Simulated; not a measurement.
# Ba2As4Li4, r2SCAN: a self-consistent calculation at fixed positions

Program: an electronic-structure code (development build), plane waves with its own PAW datasets. The cell is a crystal's, with a point defect. It was generated, and needn't be a real material.

## Input

Lengths are in Å, energies in eV and positions fractional. Keys for the starting density, mixing and convergence are left out.

```yaml
crystal:
  lattice:
    - [0.046272, 7.286752, -0.102325]
    - [4.439662, 0.030339, 0.050462]
    - [2.159051, 3.770113, -7.687513]
  atoms:
    - { symbol: Ba, position: [0.993135, 0.012943, 0.990239] }
    - { symbol: Ba, position: [0.644717, 0.146149, 0.729037] }
    - { symbol: As, position: [0.66422, 0.51082, 0.996566] }
    - { symbol: As, position: [0.311367, 0.510433, 0.004659] }
    - { symbol: As, position: [0.205682, 0.224135, 0.573275] }
    - { symbol: As, position: [0.795763, 0.802135, 0.412153] }
    - { symbol: Li, position: [0.609303, 0.321356, 0.368222] }
    - { symbol: Li, position: [0.012554, 0.304615, 0.360517] }
    - { symbol: Li, position: [0.388636, 0.71579, 0.633197] }
    - { symbol: Li, position: [0.974777, 0.686161, 0.628415] }
kpoints:
  mp_grid: { grid: [3, 4, 3], shift: [0.0, 0.0, 0.0] }
magnetization:
  spin_polarized: false
scf:
  occupations: { method: fermi_dirac }
  lower_state_search: "off"
hamiltonian:
  pseudopotentials: { kind: paw }
  xc: r2scan
basis:
  ecutwfc: 500
```

## Result

- Free energy: -32215.2224 eV per cell, -3221.5222 eV per atom (its zero depends on the PAW datasets)
- Energy extrapolated to zero smearing: -32215.1107 eV per cell
- Valence electrons: 92
- k-points at the start of the run: 19
- Spin: not polarised

Electrons near each atom are the smooth valence density's integral over a sphere (radii in Å: Ba 1.40, As 1.40, Li 1.40). The spheres may overlap, only waves up to 11 Å⁻¹ are summed, and the values aren't ionic charges.

| Atom | Electrons |
|---|---|
| Ba 1 | 7.41 |
| Ba 2 | 7.44 |
| As 3 | 14.01 |
| As 4 | 13.98 |
| As 5 | 14.00 |
| As 6 | 14.13 |
| Li 7 | 2.62 |
| Li 8 | 2.67 |
| Li 9 | 2.66 |
| Li 10 | 2.72 |

Long-wave Fourier components of the smooth valence density, as its integral over the cell times exp(-iG·r), in electrons:

| h k l | d, Å | Re | Im |
|---|---|---|---|
| 0 0 1 | 7.658 | 3.29 | 7.23 |
| 1 0 1 | 6.653 | -3.31 | -5.63 |
| 1 0 0 | 6.506 | -0.47 | 5.52 |
| 0 1 0 | 4.289 | -12.2 | -3.52 |
| 1 0 2 | 4.238 | -20.7 | -4.59 |
| 0 1 1 | 4.238 | -12.3 | 5.26 |
| 1 0 -1 | 4.125 | -19.5 | 2.58 |
| 0 0 2 | 3.829 | 34.6 | 0.27 |
| 1 1 1 | 3.813 | 31.9 | -0.24 |
| 1 -1 0 | 3.768 | 30.7 | 3.63 |
| 2 0 1 | 3.642 | 11.9 | -1.44 |
| 1 -1 1 | 3.427 | -2.79 | -4.40 |
| 1 1 0 | 3.420 | -2.36 | 5.10 |
| 1 1 2 | 3.408 | -3.20 | -3.04 |

This state isn't known to be the ground state.
